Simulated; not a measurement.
# In2Ag6, r2SCAN: a self-consistent calculation at fixed positions

Program: an electronic-structure code (development build), plane waves with its own PAW datasets. The cell is strained, with displaced atoms. It was generated, and needn't be a real material.

## Input

Lengths are in Å, energies in eV and positions fractional. Keys for the starting density, mixing and convergence are left out.

```yaml
crystal:
  lattice:
    - [8.437301, 0.005001, -0.023843]
    - [0.002501, 4.14808, -0.163581]
    - [-0.011922, -0.163581, 4.204918]
  atoms:
    - { symbol: In, position: [0.013182, 0.977503, 0.05828] }
    - { symbol: In, position: [0.527262, 0.004149, 0.987268] }
    - { symbol: Ag, position: [0.044954, 0.414837, 0.496185] }
    - { symbol: Ag, position: [0.494114, 0.45802, 0.424562] }
    - { symbol: Ag, position: [0.21761, 0.033741, 0.574923] }
    - { symbol: Ag, position: [0.698346, 0.002085, 0.438791] }
    - { symbol: Ag, position: [0.220546, 0.57145, 0.020428] }
    - { symbol: Ag, position: [0.759772, 0.525607, 0.002445] }
kpoints:
  mp_grid: { grid: [2, 4, 4], shift: [0.5, 0.0, 0.5] }
magnetization:
  spin_polarized: false
scf:
  occupations: { method: fermi_dirac }
  lower_state_search: "off"
hamiltonian:
  pseudopotentials: { kind: paw }
  xc: r2scan
basis:
  ecutwfc: 500
```

## Result

- Free energy: -56843.3172 eV per cell, -7105.4146 eV per atom (its zero depends on the PAW datasets)
- Energy extrapolated to zero smearing: -56843.2723 eV per cell
- Valence electrons: 140
- k-points at the start of the run: 16
- Spin: not polarised

Electrons near each atom are the smooth valence density's integral over a sphere (radii in Å: In 1.40, Ag 1.40). The spheres may overlap, only waves up to 11 Å⁻¹ are summed, and the values aren't ionic charges.

| Atom | Electrons |
|---|---|
| In 1 | 11.72 |
| In 2 | 11.69 |
| Ag 3 | 18.54 |
| Ag 4 | 18.19 |
| Ag 5 | 18.48 |
| Ag 6 | 18.32 |
| Ag 7 | 18.31 |
| Ag 8 | 18.12 |

Long-wave Fourier components of the smooth valence density, as its integral over the cell times exp(-iG·r), in electrons:

| h k l | d, Å | Re | Im |
|---|---|---|---|
| 1 0 0 | 8.437 | 1.74 | -4.90 |
| 2 0 0 | 4.219 | -8.95 | -30.8 |
| 0 0 1 | 4.195 | -7.67 | -11.0 |
| 0 1 0 | 4.139 | -7.48 | -4.97 |
| 1 0 -1 | 3.765 | -5.57 | 0.52 |
| 1 0 1 | 3.748 | 13.0 | 10.7 |
| 1 1 0 | 3.717 | -3.99 | 2.07 |
| 1 -1 0 | 3.714 | -1.98 | 4.22 |
| 0 1 -1 | 3.069 | -11.0 | 14.2 |
| 2 0 -1 | 2.983 | -11.2 | 18.7 |
| 2 0 1 | 2.966 | -13.4 | 2.90 |
| 2 1 0 | 2.956 | -7.71 | -21.1 |
| 2 -1 0 | 2.953 | -2.72 | 3.64 |
| 1 1 -1 | 2.888 | -7.76 | 8.81 |

This state isn't known to be the ground state.
